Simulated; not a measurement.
# PdTi, PBE: a self-consistent calculation at fixed positions

Program: an electronic-structure code (development build), plane waves with its own PAW datasets. The system is an isolated atom, molecule or cluster in a periodic box.

## Input

Lengths are in Å, energies in eV and positions fractional. Keys for the starting density, mixing and convergence are left out.

```yaml
crystal:
  lattice:
    - [13.347011, 0.0, 0.0]
    - [0.0, 10.499251, 0.0]
    - [0.0, 0.0, 10.301489]
  atoms:
    - { symbol: Pd, position: [0.639343256, 0.529743313, 0.521301663], spin: 2.0 }
    - { symbol: Ti, position: [0.360656744, 0.470256687, 0.478698337], spin: 2.0 }
kpoints:
  mp_grid: { grid: [1, 1, 1], shift: [0.0, 0.0, 0.0] }
magnetization:
  spin_polarized: true
scf:
  occupations: { method: gaussian, width: 0.1045 }
hamiltonian:
  pseudopotentials: { kind: paw }
  xc: pbe
basis:
  ecutwfc: 420
```

## Result

- Free energy: -9464.2330 eV per cell, -4732.1165 eV per atom (its zero depends on the PAW datasets)
- Energy extrapolated to zero smearing: -9464.2106 eV per cell
- Valence electrons: 30
- k-points at the start of the run: 1
- Spin: collinear
- Total spin moment of the cell: about 2.4 μB

Electrons near each atom are the smooth valence density's integral over a sphere (radii in Å: Pd 1.40, Ti 1.40). The spheres may overlap, only waves up to 11 Å⁻¹ are summed, and the values aren't ionic charges. The spin moments are the program's own, from other spheres that don't overlap.

| Atom | Electrons | Spin moment, μB |
|---|---|---|
| Pd 1 | 16.93 | -0.33 |
| Ti 2 | 10.39 | 2.42 |

Long-wave Fourier components of the smooth valence density, as its integral over the cell times exp(-iG·r), in electrons:

| h k l | d, Å | Re | Im |
|---|---|---|---|
| 1 0 0 | 13.347 | -18.8 | 4.79 |
| 0 1 0 | 10.499 | -28.1 | 1.15 |
| 0 0 1 | 10.302 | -28.3 | 0.83 |
| 1 1 0 | 8.252 | 13.7 | -5.35 |
| 1 -1 0 | 8.252 | 21.6 | -3.89 |
| 1 0 1 | 8.155 | 14.9 | -5.18 |
| 1 0 -1 | 8.155 | 20.6 | -4.13 |
| 0 1 1 | 7.353 | 26.0 | -1.91 |
| 0 1 -1 | 7.353 | 27.3 | -0.32 |
| 2 0 0 | 6.673 | -4.60 | -5.93 |
| 1 1 1 | 6.441 | -9.87 | 5.57 |
| 1 1 -1 | 6.441 | -16.0 | 4.79 |
| 1 -1 1 | 6.441 | -18.2 | 4.38 |
| 1 -1 -1 | 6.441 | -22.7 | 3.15 |

This state isn't known to be the ground state.
